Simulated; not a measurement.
# H, PBE: a self-consistent calculation at fixed positions

Program: an electronic-structure code (development build), plane waves with its own PAW datasets. The system is an isolated atom, molecule or cluster in a periodic box.

## Input

Lengths are in Å, energies in eV and positions fractional. Keys for the starting density, mixing and convergence are left out.

```yaml
crystal:
  lattice:
    - [9.818291, 0.0, 0.0]
    - [0.0, 9.818291, 0.0]
    - [0.0, 0.0, 9.818291]
  atoms:
    - { symbol: H, position: [0.5, 0.5, 0.5], spin: 1.0 }
kpoints:
  mp_grid: { grid: [1, 1, 1], shift: [0.0, 0.0, 0.0] }
magnetization:
  spin_polarized: true
scf:
  occupations: { method: fermi_dirac }
hamiltonian:
  pseudopotentials: { kind: paw }
  xc: pbe
basis:
  ecutwfc: 420
```

## Result

- Free energy: -13.6035 eV per cell, -13.6035 eV per atom (its zero depends on the PAW datasets)
- Energy extrapolated to zero smearing: -13.6035 eV per cell
- Valence electrons: 1
- k-points at the start of the run: 1
- Spin: collinear
- Total spin moment of the cell: about 1.0 μB

Electrons near each atom are the smooth valence density's integral over a sphere (radii in Å: H 0.66). The spheres may overlap, only waves up to 11 Å⁻¹ are summed, and the values aren't ionic charges. The spin moments are the program's own, from other spheres that don't overlap.

| Atom | Electrons | Spin moment, μB |
|---|---|---|
| H 1 | 0.45 | 1.00 |

Long-wave Fourier components of the smooth valence density, as its integral over the cell times exp(-iG·r), in electrons:

| h k l | d, Å | Re | Im |
|---|---|---|---|
| 0 0 1 | 9.818 | -0.94 | 0.00 |
| 0 1 0 | 9.818 | -0.94 | 0.00 |
| 1 0 0 | 9.818 | -0.94 | 0.00 |
| 0 1 1 | 6.943 | 0.89 | 0.00 |
| 0 1 -1 | 6.943 | 0.89 | 0.00 |
| 1 0 1 | 6.943 | 0.89 | 0.00 |
| 1 0 -1 | 6.943 | 0.89 | 0.00 |
| 1 1 0 | 6.943 | 0.89 | 0.00 |
| 1 -1 0 | 6.943 | 0.89 | 0.00 |
| 1 1 1 | 5.669 | -0.84 | 0.00 |
| 1 1 -1 | 5.669 | -0.84 | 0.00 |
| 1 -1 1 | 5.669 | -0.84 | 0.00 |
| 1 -1 -1 | 5.669 | -0.84 | 0.00 |
| 0 0 2 | 4.909 | 0.79 | 0.00 |

This state isn't known to be the ground state.
